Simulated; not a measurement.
# Cr2AlB2, PBE: a self-consistent calculation at fixed positions

Program: an electronic-structure code (development build), plane waves with its own PAW datasets. The cell is strained, with displaced atoms. It was generated, and needn't be a real material.

## Input

Lengths are in Å, energies in eV and positions fractional. Keys for the starting density, mixing and convergence are left out.

```yaml
crystal:
  lattice:
    - [2.933678, 0.004282, 0.002573]
    - [1.458784, -5.396934, 0.016853]
    - [-0.002599, 0.00836, -2.99545]
  atoms:
    - { symbol: Cr, position: [0.123292, 0.701979, 0.997072] }
    - { symbol: Cr, position: [0.856523, 0.302384, 0.021126] }
    - { symbol: Al, position: [0.494247, 0.001387, 0.485382] }
    - { symbol: B, position: [0.306415, 0.415997, 0.489485] }
    - { symbol: B, position: [0.691292, 0.617395, 0.480253] }
kpoints:
  mp_grid: { grid: [6, 4, 6], shift: [0.0, 0.5, 0.5] }
magnetization:
  spin_polarized: false
scf:
  occupations: { method: fermi_dirac }
  lower_state_search: "off"
hamiltonian:
  pseudopotentials: { kind: paw }
  xc: pbe
basis:
  ecutwfc: 420
```

## Result

- Free energy: -7606.8124 eV per cell, -1521.3625 eV per atom (its zero depends on the PAW datasets)
- Energy extrapolated to zero smearing: -7606.7668 eV per cell
- Valence electrons: 37
- k-points at the start of the run: 72
- Spin: not polarised

Electrons near each atom are the smooth valence density's integral over a sphere (radii in Å: Cr 1.40, Al 1.40, B 1.15). The spheres may overlap, only waves up to 11 Å⁻¹ are summed, and the values aren't ionic charges.

| Atom | Electrons |
|---|---|
| Cr 1 | 14.29 |
| Cr 2 | 14.12 |
| Al 3 | 2.70 |
| B 4 | 3.44 |
| B 5 | 3.49 |

Long-wave Fourier components of the smooth valence density, as its integral over the cell times exp(-iG·r), in electrons:

| h k l | d, Å | Re | Im |
|---|---|---|---|
| 0 1 0 | 5.399 | -9.52 | 0.48 |
| 0 0 1 | 2.995 | 15.4 | -1.44 |
| 1 0 0 | 2.833 | 10.7 | 0.75 |
| 1 1 0 | 2.829 | 7.88 | 0.52 |
| 0 2 0 | 2.700 | -13.1 | 0.23 |
| 0 1 -1 | 2.626 | -2.59 | -0.51 |
| 0 1 1 | 2.613 | -4.92 | 0.43 |
| 1 -1 0 | 2.277 | -12.3 | -0.90 |
| 1 2 0 | 2.271 | -13.4 | -0.82 |
| 1 1 -1 | 2.060 | 7.82 | 0.76 |
| 1 0 -1 | 2.058 | 8.48 | 0.94 |
| 1 0 1 | 2.058 | 10.1 | 0.08 |
| 1 1 1 | 2.053 | 5.99 | -0.03 |
| 0 2 -1 | 2.011 | -11.3 | -0.27 |

This state isn't known to be the ground state.
